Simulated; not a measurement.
# Y2As2O8, a composed functional: a self-consistent calculation at fixed positions

Program: an electronic-structure code (development build), plane waves with its own PAW datasets. The cell is a slab in vacuum. It was generated, and needn't be a real material.

## Input

Lengths are in Å, energies in eV and positions fractional. Keys for the starting density, mixing and convergence are left out.

```yaml
crystal:
  lattice:
    - [5.882213, 0.0, 0.0]
    - [-1.727626, 5.493788, 0.0]
    - [0.0, 0.0, 20.6148257]
  atoms:
    - { symbol: "Y", position: [0.820956, 0.158315, 0.47483588] }
    - { symbol: "Y", position: [0.193439, 0.780748, 0.52887192] }
    - { symbol: As, position: [0.578135, 0.386165, 0.5856155] }
    - { symbol: As, position: [0.441646, 0.550857, 0.4178962] }
    - { symbol: O, position: [0.829914, 0.455746, 0.54164192] }
    - { symbol: O, position: [0.963679, 0.99694, 0.55611604] }
    - { symbol: O, position: [0.485128, 0.123111, 0.53948623] }
    - { symbol: O, position: [0.625213, 0.358226, 0.41232461] }
    - { symbol: O, position: [0.16799, 0.459287, 0.46048631] }
    - { symbol: O, position: [0.385213, 0.563994, 0.58767539] }
    - { symbol: O, position: [0.523879, 0.806905, 0.46130451] }
    - { symbol: O, position: [0.064773, 0.938831, 0.44544053] }
kpoints:
  mp_grid: { grid: [3, 4, 1], shift: [0.0, 0.0, 0.0] }
magnetization:
  spin_polarized: false
scf:
  occupations: { method: fermi_dirac }
  lower_state_search: "off"
hamiltonian:
  pseudopotentials: { kind: paw }
  xc:
    exchange: { pbe: { weight: 1.0, kappa: 1.139, mu: 0.2776 } }
    correlation: pbe
efield:
  axis: 3
  dipole_correction: true
basis:
  ecutwfc: 420
```

## Result

- Free energy: -22143.1803 eV per cell, -1845.2650 eV per atom (its zero depends on the PAW datasets)
- Energy extrapolated to zero smearing: -22142.9930 eV per cell
- Valence electrons: 100
- k-points at the start of the run: 7
- Spin: not polarised

Electrons near each atom are the smooth valence density's integral over a sphere (radii in Å: Y 1.40, As 1.40, O 0.95). The spheres may overlap, only waves up to 11 Å⁻¹ are summed, and the values aren't ionic charges.

| Atom | Electrons |
|---|---|
| Y 1 | 9.11 |
| Y 2 | 9.11 |
| As 3 | 15.67 |
| As 4 | 15.50 |
| O 5 | 5.84 |
| O 6 | 5.51 |
| O 7 | 5.80 |
| O 8 | 5.65 |
| O 9 | 5.75 |
| O 10 | 5.67 |
| O 11 | 5.84 |
| O 12 | 5.48 |

Long-wave Fourier components of the smooth valence density, as its integral over the cell times exp(-iG·r), in electrons:

| h k l | d, Å | Re | Im |
|---|---|---|---|
| 0 0 1 | 20.615 | -91.4 | 0.69 |
| 0 0 2 | 10.307 | 68.2 | -1.04 |
| 0 0 3 | 6.872 | -37.3 | 0.88 |
| 1 0 0 | 5.611 | -19.9 | 0.80 |
| 0 1 0 | 5.494 | -18.3 | -4.78 |
| 1 0 1 | 5.414 | 13.9 | -0.50 |
| 1 0 -1 | 5.414 | 18.1 | -0.61 |
| 0 1 1 | 5.309 | 17.7 | 4.28 |
| 0 1 -1 | 5.309 | 11.3 | 3.47 |
| 0 0 4 | 5.154 | 7.08 | -0.31 |
| 1 0 2 | 4.928 | -2.09 | -0.27 |
| 1 0 -2 | 4.928 | -9.50 | 0.17 |
| 0 1 2 | 4.848 | -10.2 | -2.38 |
| 0 1 -2 | 4.848 | 0.89 | -0.68 |

This state isn't known to be the ground state.
